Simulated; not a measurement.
# Nb3O12K4, r2SCAN: a self-consistent calculation at fixed positions

Program: an electronic-structure code (development build), plane waves with its own PAW datasets. The cell is a crystal's, with a point defect. It was generated, and needn't be a real material.

## Input

Lengths are in Å, energies in eV and positions fractional. Keys for the starting density, mixing and convergence are left out.

```yaml
crystal:
  lattice:
    - [3.99552666, 3.99552666, 0.0]
    - [-3.99552666, 3.99552666, 0.0]
    - [0.0, 0.0, 7.99105332]
  atoms:
    - { symbol: Nb, position: [0.0, 0.0, 0.5] }
    - { symbol: Nb, position: [0.5, 0.5, 0.0] }
    - { symbol: Nb, position: [0.5, 0.5, 0.5] }
    - { symbol: O, position: [0.264099951, 0.735900049, 0.0], spin: 0.6667 }
    - { symbol: O, position: [0.25, 0.75, 0.5] }
    - { symbol: O, position: [0.735900049, 0.264099951, 0.0], spin: 0.6667 }
    - { symbol: O, position: [0.75, 0.25, 0.5] }
    - { symbol: O, position: [0.264099951, 0.264099951, 0.0], spin: 0.6667 }
    - { symbol: O, position: [0.25, 0.25, 0.5] }
    - { symbol: O, position: [0.735900049, 0.735900049, 0.0], spin: 0.6667 }
    - { symbol: O, position: [0.75, 0.75, 0.5] }
    - { symbol: O, position: [0.0, 0.0, 0.264099951], spin: 0.6667 }
    - { symbol: O, position: [0.0, 0.0, 0.735900049], spin: 0.6667 }
    - { symbol: O, position: [0.5, 0.5, 0.25] }
    - { symbol: O, position: [0.5, 0.5, 0.75] }
    - { symbol: K, position: [0.5, 0.0, 0.25] }
    - { symbol: K, position: [0.5, 0.0, 0.75] }
    - { symbol: K, position: [0.0, 0.5, 0.25] }
    - { symbol: K, position: [0.0, 0.5, 0.75] }
kpoints:
  mp_grid: { grid: [3, 3, 3], shift: [0.5, 0.5, 0.5] }
magnetization:
  spin_polarized: true
scf:
  occupations: { method: fermi_dirac }
hamiltonian:
  pseudopotentials: { kind: paw }
  xc: r2scan
basis:
  ecutwfc: 500
total_charge: -1
```

## Result

- Free energy: -26683.2382 eV per cell, -1404.3810 eV per atom (its zero depends on the PAW datasets)
- Energy extrapolated to zero smearing: -26683.1631 eV per cell
- Valence electrons: 148
- k-points at the start of the run: 6
- Spin: collinear
- Total spin moment of the cell: about 4.0 μB

Electrons near each atom are the smooth valence density's integral over a sphere (radii in Å: Nb 1.40, O 0.95, K 1.40). The spheres may overlap, only waves up to 11 Å⁻¹ are summed, and the values aren't ionic charges. The spin moments are the program's own, from other spheres that don't overlap.

| Atom | Electrons | Spin moment, μB |
|---|---|---|
| Nb 1 | 12.30 | -0.02 |
| Nb 2 | 12.68 | -0.05 |
| Nb 3 | 11.93 | -0.02 |
| O 4 | 5.57 | 0.63 |
| O 5 | 5.80 | 0.04 |
| O 6 | 5.57 | 0.63 |
| O 7 | 5.80 | 0.04 |
| O 8 | 5.57 | 0.63 |
| O 9 | 5.80 | 0.04 |
| O 10 | 5.57 | 0.63 |
| O 11 | 5.80 | 0.04 |
| O 12 | 5.59 | 0.48 |
| O 13 | 5.59 | 0.48 |
| O 14 | 5.79 | 0.08 |
| O 15 | 5.79 | 0.08 |
| K 16 | 7.93 | 0.00 |
| K 17 | 7.93 | 0.00 |
| K 18 | 7.93 | 0.00 |
| K 19 | 7.93 | 0.00 |

Long-wave Fourier components of the smooth valence density, as its integral over the cell times exp(-iG·r), in electrons:

| h k l | d, Å | Re | Im |
|---|---|---|---|
| 0 0 1 | 7.991 | -12.5 | 0.00 |
| 0 1 0 | 5.651 | -12.2 | 0.00 |
| 1 0 0 | 5.651 | -12.2 | 0.00 |
| 0 1 1 | 4.614 | -12.1 | 0.00 |
| 0 1 -1 | 4.614 | -12.1 | 0.00 |
| 1 0 1 | 4.614 | -12.1 | 0.00 |
| 1 0 -1 | 4.614 | -12.1 | 0.00 |
| 0 0 2 | 3.995 | 21.0 | 0.00 |
| 1 1 0 | 3.995 | 21.3 | 0.00 |
| 1 -1 0 | 3.995 | 21.3 | 0.00 |
| 1 1 1 | 3.574 | -8.40 | 0.00 |
| 1 1 -1 | 3.574 | -8.40 | 0.00 |
| 1 -1 1 | 3.574 | -8.40 | 0.00 |
| 1 -1 -1 | 3.574 | -8.40 | 0.00 |

This state isn't known to be the ground state.
